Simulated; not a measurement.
# LaRu2Si2, a composed functional: a self-consistent calculation at fixed positions

Program: an electronic-structure code (development build), plane waves with its own PAW datasets. The cell is strained, with displaced atoms. It was generated, and needn't be a real material.

## Input

Lengths are in Å, energies in eV and positions fractional. Keys for the starting density, mixing and convergence are left out.

```yaml
crystal:
  lattice:
    - [0.000839, 4.237236, 0.000349]
    - [4.235645, 0.000839, 0.00039]
    - [2.117782, 2.118626, -4.994875]
  atoms:
    - { symbol: La, position: [0.010991, 0.991134, 0.026698] }
    - { symbol: Ru, position: [0.757923, 0.235738, 0.526692] }
    - { symbol: Ru, position: [0.206919, 0.732413, 0.527827] }
    - { symbol: Si, position: [0.365569, 0.397691, 0.229057] }
    - { symbol: Si, position: [0.622224, 0.596239, 0.77764] }
kpoints:
  mp_grid: { grid: [3, 3, 2], shift: [0, 0, 0] }
magnetization:
  spin_polarized: false
scf:
  occupations: { method: fermi_dirac }
hamiltonian:
  pseudopotentials: { kind: paw }
  xc:
    exchange: pbe
    correlation: pbe
    exx: { coeff: 0.444, omega: 0.292 }
basis:
  ecutwfc: 420
```

## Result

The hybrid ran on the mesh above. Its free energy and density were then corrected to a 5×5×4 mesh, by adding the change that a PBE run showed between the two meshes.

- Free energy: -19298.6404 eV per cell, -3859.7281 eV per atom (its zero depends on the PAW datasets)
- Valence electrons: 51
- k-points at the start of the run: 10
- Spin: not polarised

Electrons near each atom are the smooth valence density's integral over a sphere (radii in Å: La 1.40, Ru 1.40, Si 1.40). The spheres may overlap, only waves up to 11 Å⁻¹ are summed, and the values aren't ionic charges.

| Atom | Electrons |
|---|---|
| La 1 | 8.18 |
| Ru 2 | 15.27 |
| Ru 3 | 15.28 |
| Si 4 | 3.67 |
| Si 5 | 3.92 |

Long-wave Fourier components of the smooth valence density, as its integral over the cell times exp(-iG·r), in electrons:

| h k l | d, Å | Re | Im |
|---|---|---|---|
| 0 0 1 | 4.995 | -18.2 | 3.30 |
| 1 0 0 | 3.901 | 6.93 | -0.09 |
| 1 0 1 | 3.901 | -1.19 | -1.19 |
| 0 1 0 | 3.900 | 2.44 | 0.24 |
| 0 1 1 | 3.899 | 3.26 | -0.65 |
| 1 1 1 | 2.996 | -13.1 | -1.39 |
| 1 -1 0 | 2.995 | -13.1 | -0.66 |
| 1 0 -1 | 2.619 | 1.15 | -0.42 |
| 0 1 -1 | 2.618 | 3.77 | 0.77 |
| 1 0 2 | 2.618 | 5.84 | -1.79 |
| 0 1 2 | 2.618 | 3.62 | -0.85 |
| 1 1 0 | 2.570 | 18.8 | 3.35 |
| 1 1 2 | 2.569 | 19.0 | -3.09 |
| 1 -1 1 | 2.569 | 19.2 | -3.41 |

This state isn't known to be the ground state.
